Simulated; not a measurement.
# Zr4C2S2, PBE: a self-consistent calculation at fixed positions

Program: an electronic-structure code (development build), plane waves with its own PAW datasets. The cell is strained, with displaced atoms. It was generated, and needn't be a real material.

## Input

Lengths are in Å, energies in eV and positions fractional. Keys for the starting density, mixing and convergence are left out.

```yaml
crystal:
  lattice:
    - [1.676905, 2.924213, -0.062152]
    - [-1.651341, 2.909454, -0.014097]
    - [-0.171361, -0.156982, 12.01225]
  atoms:
    - { symbol: Zr, position: [0.338604, 0.291923, 0.100607] }
    - { symbol: Zr, position: [0.748296, 0.626796, 0.598975] }
    - { symbol: Zr, position: [0.365104, 0.270762, 0.41094] }
    - { symbol: Zr, position: [0.67865, 0.678403, 0.91142] }
    - { symbol: C, position: [0.978957, 0.020212, 0.010667] }
    - { symbol: C, position: [0.028896, 0.890678, 0.48196] }
    - { symbol: S, position: [0.661047, 0.676034, 0.23947] }
    - { symbol: S, position: [0.289321, 0.410172, 0.74587] }
kpoints:
  mp_grid: { grid: [6, 6, 2], shift: [0.5, 0.0, 0.5] }
magnetization:
  spin_polarized: false
scf:
  occupations: { method: fermi_dirac }
  lower_state_search: "off"
hamiltonian:
  pseudopotentials: { kind: paw }
  xc: pbe
basis:
  ecutwfc: 420
```

## Result

- Free energy: -19049.4321 eV per cell, -2381.1790 eV per atom (its zero depends on the PAW datasets)
- Energy extrapolated to zero smearing: -19049.4032 eV per cell
- Valence electrons: 68
- k-points at the start of the run: 36
- Spin: not polarised

Electrons near each atom are the smooth valence density's integral over a sphere (radii in Å: Zr 1.40, C 1.06, S 1.32). The spheres may overlap, only waves up to 11 Å⁻¹ are summed, and the values aren't ionic charges.

| Atom | Electrons |
|---|---|
| Zr 1 | 10.60 |
| Zr 2 | 10.45 |
| Zr 3 | 10.65 |
| Zr 4 | 10.37 |
| C 5 | 4.07 |
| C 6 | 4.15 |
| S 7 | 5.61 |
| S 8 | 5.61 |

Long-wave Fourier components of the smooth valence density, as the integral over the cell of the density times exp(-iG·r), in electrons:

| h k l | d, Å | Re | Im |
|---|---|---|---|
| 0 0 1 | 12.005 | 0.20 | -0.82 |
| 0 0 2 | 6.003 | 12.1 | -1.64 |
| 0 0 3 | 4.002 | -0.53 | -1.63 |
| 0 0 4 | 3.001 | -6.91 | 3.83 |
| 1 1 0 | 2.916 | -13.0 | 1.44 |
| 1 0 0 | 2.900 | -6.55 | 1.23 |
| 0 1 0 | 2.880 | -7.65 | 0.15 |
| 1 1 -1 | 2.851 | -4.48 | -2.30 |
| 1 0 -1 | 2.844 | 5.23 | -2.31 |
| 1 1 1 | 2.817 | 5.56 | -1.91 |
| 0 1 1 | 2.808 | -6.35 | -3.84 |
| 1 0 1 | 2.795 | -7.72 | 3.03 |
| 0 1 -1 | 2.793 | 8.38 | 3.34 |
| 1 0 -2 | 2.651 | 2.17 | 2.87 |

This state isn't known to be the ground state.
